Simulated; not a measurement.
# Rb2Cl4Cu2S2, PBE +U: a self-consistent calculation at fixed positions

Program: an electronic-structure code (development build), plane waves with its own PAW datasets. The cell is a known structure type with other elements put in, then strained and with its atoms displaced. It was generated, and needn't be a real material.

## Input

Lengths are in Å, energies in eV and positions fractional. Keys for the starting density, mixing and convergence are left out.

```yaml
crystal:
  lattice:
    - [4.088769, -0.00421, -0.004336]
    - [2.051165, -6.619992, -0.005955]
    - [0.009393, -0.005092, -8.880945]
  atoms:
    - { symbol: Rb, position: [0.304754, 0.39558, 0.753167] }
    - { symbol: Rb, position: [0.692678, 0.600641, 0.245425] }
    - { symbol: Cl, position: [0.353584, 0.291324, 0.435524] }
    - { symbol: Cl, position: [0.638807, 0.709947, 0.932541] }
    - { symbol: Cl, position: [0.654437, 0.705271, 0.556776] }
    - { symbol: Cl, position: [0.356308, 0.292534, 0.067539] }
    - { symbol: Cu, position: [0.001963, 0.007051, 0.503353], spin: 1.0 }
    - { symbol: Cu, position: [0.992503, 0.996769, 0.997801], spin: 1.0 }
    - { symbol: S, position: [0.945922, 0.133858, 0.749719] }
    - { symbol: S, position: [0.075387, 0.877251, 0.245534] }
kpoints:
  mp_grid: { grid: [5, 3, 2], shift: [0.5, 0.0, 0.0] }
magnetization:
  spin_polarized: true
scf:
  occupations: { method: methfessel_paxton, width: 0.0309 }
hamiltonian:
  pseudopotentials: { kind: paw }
  xc: pbe
  hubbard:
    projectors: all-electron-ortho-atomic
    sites: [{ species: Cu, l: d, u_eff: 4.5 }]
    double_counting: amf
basis:
  ecutwfc: 420
```

## Result

- Free energy: -25910.3102 eV per cell, -2591.0310 eV per atom (its zero depends on the PAW datasets)
- Energy extrapolated to zero smearing: -25910.3101 eV per cell
- Valence electrons: 96
- k-points at the start of the run: 16
- Spin: collinear
- Total spin moment of the cell: about 4.0 μB

Electrons near each atom are the smooth valence density's integral over a sphere (radii in Å: Rb 1.40, Cl 1.28, Cu 1.40, S 1.32). The spheres may overlap, only waves up to 11 Å⁻¹ are summed, and the values aren't ionic charges. The spin moments are the program's own, from other spheres that don't overlap.

| Atom | Electrons | Spin moment, μB |
|---|---|---|
| Rb 1 | 7.59 | 0.06 |
| Rb 2 | 7.58 | 0.05 |
| Cl 3 | 6.14 | 0.19 |
| Cl 4 | 6.15 | 0.18 |
| Cl 5 | 6.15 | 0.18 |
| Cl 6 | 6.15 | 0.19 |
| Cu 7 | 17.99 | 0.64 |
| Cu 8 | 18.04 | 0.64 |
| S 9 | 5.22 | 0.56 |
| S 10 | 5.18 | 0.58 |

Long-wave Fourier components of the smooth valence density, as its integral over the cell times exp(-iG·r), in electrons:

| h k l | d, Å | Re | Im |
|---|---|---|---|
| 0 0 1 | 8.881 | 0.32 | 0.34 |
| 0 1 0 | 6.618 | 24.0 | -0.81 |
| 0 1 1 | 5.309 | 6.07 | 1.70 |
| 0 1 -1 | 5.304 | -6.06 | 0.65 |
| 0 0 2 | 4.441 | 26.8 | -0.26 |
| 1 1 0 | 3.909 | 23.8 | -0.55 |
| 1 0 0 | 3.904 | 23.1 | 0.13 |
| 0 1 2 | 3.689 | 31.3 | -0.08 |
| 0 1 -2 | 3.685 | 31.5 | 0.45 |
| 1 1 1 | 3.581 | -1.29 | 2.05 |
| 1 0 1 | 3.576 | 1.18 | 1.58 |
| 1 1 -1 | 3.575 | 2.10 | 1.67 |
| 1 0 -1 | 3.572 | -1.77 | -0.28 |
| 0 2 0 | 3.309 | 18.4 | -0.70 |

This state isn't known to be the ground state.
